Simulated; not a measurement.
# Au2In3GeSm2, RPBE: a self-consistent calculation at fixed positions

Program: an electronic-structure code (development build), plane waves with its own PAW datasets. The cell is a crystal's, with a point defect. It was generated, and needn't be a real material.

## Input

Lengths are in Å, energies in eV and positions fractional. Keys for the starting density, mixing and convergence are left out.

```yaml
crystal:
  lattice:
    - [4.683093, 6.0e-05, 0.08277]
    - [2.341475, -5.394109, 0.026613]
    - [-0.137109, -0.020728, -7.685079]
  atoms:
    - { symbol: Au, position: [0.793595, 0.420211, 0.77448] }
    - { symbol: Au, position: [0.213722, 0.580018, 0.267613] }
    - { symbol: In, position: [0.425299, 0.247259, 0.947806] }
    - { symbol: In, position: [0.59362, 0.760278, 0.435189] }
    - { symbol: In, position: [0.622078, 0.706496, 0.013592] }
    - { symbol: Ge, position: [0.345166, 0.291263, 0.529566] }
    - { symbol: Sm, position: [0.07471, 0.853203, 0.755426] }
    - { symbol: Sm, position: [0.929346, 0.151666, 0.251115] }
kpoints:
  mp_grid: { grid: [4, 4, 3], shift: [0.5, 0.5, 0.0] }
magnetization:
  spin_polarized: false
scf:
  occupations: { method: fermi_dirac }
  lower_state_search: "off"
hamiltonian:
  pseudopotentials: { kind: paw }
  xc: rpbe
basis:
  ecutwfc: 420
```

## Result

- Free energy: -63950.1798 eV per cell, -7993.7725 eV per atom (its zero depends on the PAW datasets)
- Energy extrapolated to zero smearing: -63949.3641 eV per cell
- Valence electrons: 123
- k-points at the start of the run: 24
- Spin: not polarised

Electrons near each atom are the smooth valence density's integral over a sphere (radii in Å: Au 1.40, In 1.40, Ge 1.40, Sm 1.40). The spheres may overlap, only waves up to 11 Å⁻¹ are summed, and the values aren't ionic charges.

| Atom | Electrons |
|---|---|
| Au 1 | 17.98 |
| Au 2 | 17.93 |
| In 3 | 11.51 |
| In 4 | 11.46 |
| In 5 | 11.65 |
| Ge 6 | 12.78 |
| Sm 7 | 13.70 |
| Sm 8 | 13.68 |

Long-wave Fourier components of the smooth valence density, as its integral over the cell times exp(-iG·r), in electrons:

| h k l | d, Å | Re | Im |
|---|---|---|---|
| 0 0 1 | 7.681 | 0.37 | 0.43 |
| 0 1 0 | 5.394 | -18.5 | -1.72 |
| 0 1 1 | 4.426 | 5.08 | 0.36 |
| 0 1 -1 | 4.403 | -6.15 | 0.71 |
| 1 1 0 | 4.294 | 5.05 | 0.20 |
| 1 0 0 | 4.294 | -2.32 | -2.14 |
| 0 0 2 | 3.841 | -15.6 | 14.9 |
| 1 0 -1 | 3.805 | 11.3 | 9.74 |
| 1 1 -1 | 3.798 | -5.34 | -4.69 |
| 1 1 1 | 3.701 | 13.4 | -5.72 |
| 1 0 1 | 3.694 | -12.5 | 10.1 |
| 0 1 2 | 3.137 | 2.93 | -5.69 |
| 0 1 -2 | 3.121 | 8.96 | 1.02 |
| 1 0 -2 | 2.913 | -36.5 | 1.90 |

This state isn't known to be the ground state.
